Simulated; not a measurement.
# PbTiO3, PBE: a self-consistent calculation at fixed positions

Program: an electronic-structure code (development build), plane waves with its own PAW datasets. The cell is strained, with displaced atoms. It was generated, and needn't be a real material.

## Input

Lengths are in Å, energies in eV and positions fractional. Keys for the starting density, mixing and convergence are left out.

```yaml
crystal:
  lattice:
    - [3.958906, -0.038857, 0.027426]
    - [-0.038857, 3.925564, 0.025133]
    - [0.027426, 0.025133, 3.960935]
  atoms:
    - { symbol: Pb, position: [0.980687, 0.03342, 0.005355] }
    - { symbol: Ti, position: [0.488177, 0.506183, 0.509027] }
    - { symbol: O, position: [0.984178, 0.522419, 0.489282] }
    - { symbol: O, position: [0.481928, 0.994062, 0.48592] }
    - { symbol: O, position: [0.509328, 0.495243, 0.024232] }
kpoints:
  mp_grid: { grid: [5, 5, 5], shift: [0.0, 0.5, 0.5] }
magnetization:
  spin_polarized: false
scf:
  occupations: { method: fermi_dirac, width: 0.0928 }
  lower_state_search: "off"
hamiltonian:
  pseudopotentials: { kind: paw }
  xc: pbe
basis:
  ecutwfc: 420
```

## Result

- Free energy: -16112.1727 eV per cell, -3222.4345 eV per atom (its zero depends on the PAW datasets)
- Energy extrapolated to zero smearing: -16112.1726 eV per cell
- Valence electrons: 44
- k-points at the start of the run: 63
- Spin: not polarised

Electrons near each atom are the smooth valence density's integral over a sphere (radii in Å: Pb 1.40, Ti 1.40, O 0.95). The spheres may overlap, only waves up to 11 Å⁻¹ are summed, and the values aren't ionic charges.

| Atom | Electrons |
|---|---|
| Pb 1 | 11.79 |
| Ti 2 | 11.88 |
| O 3 | 5.69 |
| O 4 | 5.70 |
| O 5 | 5.69 |

Long-wave Fourier components of the smooth valence density, as the integral over the cell of the density times exp(-iG·r), in electrons:

| h k l | d, Å | Re | Im |
|---|---|---|---|
| 0 0 1 | 3.960 | -4.38 | -1.42 |
| 1 0 0 | 3.958 | -4.39 | 0.72 |
| 0 1 0 | 3.925 | -4.50 | -0.83 |
| 1 0 1 | 2.820 | 9.49 | 1.79 |
| 1 -1 0 | 2.815 | 9.13 | 1.28 |
| 0 1 1 | 2.806 | 9.22 | -2.63 |
| 1 0 -1 | 2.780 | 9.20 | 1.48 |
| 0 1 -1 | 2.770 | 9.16 | -2.54 |
| 1 1 0 | 2.760 | 9.27 | -0.96 |
| 1 -1 1 | 2.295 | 10.0 | 2.06 |
| 1 -1 -1 | 2.294 | 10.2 | 1.76 |
| 1 1 1 | 2.284 | 10.3 | -0.23 |
| 1 1 -1 | 2.244 | 10.2 | -0.51 |
| 0 0 2 | 1.980 | 17.7 | -0.78 |

This state isn't known to be the ground state.
